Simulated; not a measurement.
# Ba4Sb4Zn2, a composed functional: a self-consistent calculation at fixed positions

Program: an electronic-structure code (development build), plane waves with its own PAW datasets. The cell is a known structure type with other elements put in, then strained and with its atoms displaced. It was generated, and needn't be a real material.

## Input

Lengths are in Å, energies in eV and positions fractional. Keys for the starting density, mixing and convergence are left out.

```yaml
crystal:
  lattice:
    - [-0.104036, -0.169129, 6.795547]
    - [7.158295, -3.807471, 3.379502]
    - [7.285244, 3.852559, -3.589731]
  atoms:
    - { symbol: Ba, position: [0.290164, 0.069494, 0.657652] }
    - { symbol: Ba, position: [0.693966, 0.937819, 0.330989] }
    - { symbol: Ba, position: [0.198262, 0.660396, 0.065037] }
    - { symbol: Ba, position: [0.782836, 0.344125, 0.932028] }
    - { symbol: Sb, position: [0.294867, 0.833943, 0.401889] }
    - { symbol: Sb, position: [0.713953, 0.1697, 0.596651] }
    - { symbol: Sb, position: [0.201251, 0.406237, 0.817879] }
    - { symbol: Sb, position: [0.80356, 0.594036, 0.177794] }
    - { symbol: Zn, position: [0.249001, 0.506293, 0.503194] }
    - { symbol: Zn, position: [0.739247, 0.502831, 0.498389] }
kpoints:
  mp_grid: { grid: [4, 3, 3], shift: [0.0, 0.0, 0.0] }
magnetization:
  spin_polarized: false
scf:
  occupations: { method: fermi_dirac }
  lower_state_search: "off"
hamiltonian:
  pseudopotentials: { kind: paw }
  xc: { exchange: { rpbe: 0.24, slater: 0.76 }, correlation: pbe }
basis:
  ecutwfc: 420
```

## Result

- Free energy: -54901.0953 eV per cell, -5490.1095 eV per atom (its zero depends on the PAW datasets)
- Energy extrapolated to zero smearing: -54901.0722 eV per cell
- Valence electrons: 124
- k-points at the start of the run: 19
- Spin: not polarised

Electrons near each atom are the smooth valence density's integral over a sphere (radii in Å: Ba 1.40, Sb 1.40, Zn 1.40). The spheres may overlap, only waves up to 11 Å⁻¹ are summed, and the values aren't ionic charges.

| Atom | Electrons |
|---|---|
| Ba 1 | 7.33 |
| Ba 2 | 7.33 |
| Ba 3 | 7.33 |
| Ba 4 | 7.33 |
| Sb 5 | 13.11 |
| Sb 6 | 13.10 |
| Sb 7 | 13.12 |
| Sb 8 | 13.12 |
| Zn 9 | 11.11 |
| Zn 10 | 11.12 |

Long-wave Fourier components of the smooth valence density, as its integral over the cell times exp(-iG·r), in electrons:

| h k l | d, Å | Re | Im |
|---|---|---|---|
| 0 1 1 | 7.219 | 24.3 | -0.71 |
| 0 0 1 | 6.658 | -26.4 | 0.01 |
| 0 1 0 | 6.631 | -25.3 | 0.29 |
| 1 0 -1 | 6.214 | 0.85 | 0.25 |
| 1 1 0 | 6.074 | -0.88 | -0.21 |
| 1 1 -1 | 5.152 | 0.21 | 0.21 |
| 1 0 0 | 4.912 | 0.47 | 0.04 |
| 1 0 -2 | 4.246 | -23.0 | 1.91 |
| 1 2 0 | 4.143 | 22.3 | -1.82 |
| 1 -1 -1 | 4.096 | 22.4 | -2.09 |
| 0 1 2 | 4.058 | -17.7 | 0.95 |
| 0 2 1 | 4.039 | -18.5 | 0.78 |
| 1 1 1 | 4.027 | -22.6 | 1.96 |
| 1 -1 -2 | 3.982 | -0.59 | -0.69 |

This state isn't known to be the ground state.
